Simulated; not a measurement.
# Dy6MoRu2, a composed functional: a self-consistent calculation at fixed positions

Program: an electronic-structure code (development build), plane waves with its own PAW datasets. The cell is disordered. It was generated, and needn't be a real material.

## Input

Lengths are in Å, energies in eV and positions fractional. Keys for the starting density, mixing and convergence are left out.

```yaml
crystal:
  lattice:
    - [6.458114, -0.734323, -0.370926]
    - [-0.475056, 6.282728, 0.745469]
    - [-0.98226, -0.228161, 5.766193]
  atoms:
    - { symbol: Dy, position: [0.28655, 0.403463, 0.95287] }
    - { symbol: Dy, position: [0.977031, 0.721466, 0.751445] }
    - { symbol: Dy, position: [0.078563, 0.980623, 0.304059] }
    - { symbol: Mo, position: [0.51183, 0.092867, 0.215394] }
    - { symbol: Dy, position: [0.573191, 0.922498, 0.75088] }
    - { symbol: Dy, position: [0.62764, 0.689265, 0.29674] }
    - { symbol: Dy, position: [0.888303, 0.393863, 0.153124] }
    - { symbol: Ru, position: [0.56351, 0.370405, 0.654152] }
    - { symbol: Ru, position: [0.919469, 0.230067, 0.624989] }
kpoints:
  mp_grid: { grid: [3, 3, 3], shift: [0.0, 0.0, 0.0] }
magnetization:
  spin_polarized: false
scf:
  occupations: { method: fermi_dirac, width: 0.1458 }
  lower_state_search: standard
hamiltonian:
  pseudopotentials: { kind: paw }
  xc: { exchange: r2scan, correlation: pbesol }
basis:
  ecutwfc: 500
```

## Result

- Free energy: -80515.4959 eV per cell, -8946.1662 eV per atom (its zero depends on the PAW datasets)
- Energy extrapolated to zero smearing: -80514.0605 eV per cell
- Valence electrons: 166
- k-points at the start of the run: 14
- Spin: not polarised

Electrons near each atom are the smooth valence density's integral over a sphere (radii in Å: Dy 1.40, Mo 1.40, Ru 1.40). The spheres may overlap, only waves up to 11 Å⁻¹ are summed, and the values aren't ionic charges.

| Atom | Electrons |
|---|---|
| Dy 1 | 18.07 |
| Dy 2 | 17.97 |
| Dy 3 | 17.93 |
| Mo 4 | 12.59 |
| Dy 5 | 17.91 |
| Dy 6 | 18.08 |
| Dy 7 | 18.03 |
| Ru 8 | 14.99 |
| Ru 9 | 15.05 |

Long-wave Fourier components of the smooth valence density, as its integral over the cell times exp(-iG·r), in electrons:

| h k l | d, Å | Re | Im |
|---|---|---|---|
| 1 0 0 | 6.252 | 1.55 | 22.2 |
| 0 1 0 | 6.218 | -2.82 | -8.08 |
| 0 0 1 | 5.706 | 0.68 | 2.35 |
| 1 -1 0 | 4.863 | 4.24 | -1.45 |
| 1 0 -1 | 4.726 | -1.21 | -13.5 |
| 0 1 1 | 4.312 | -18.4 | -12.1 |
| 1 -1 -1 | 4.128 | -0.57 | 17.7 |
| 0 1 -1 | 4.103 | -15.1 | 0.23 |
| 1 1 0 | 4.062 | -10.4 | -4.91 |
| 1 0 1 | 3.840 | -1.55 | -18.8 |
| 1 1 -1 | 3.479 | 15.6 | 19.5 |
| 1 -1 1 | 3.384 | -12.5 | -1.97 |
| 1 1 1 | 3.162 | -54.1 | 9.24 |
| 2 0 0 | 3.126 | 37.8 | -11.6 |

This state isn't known to be the ground state.
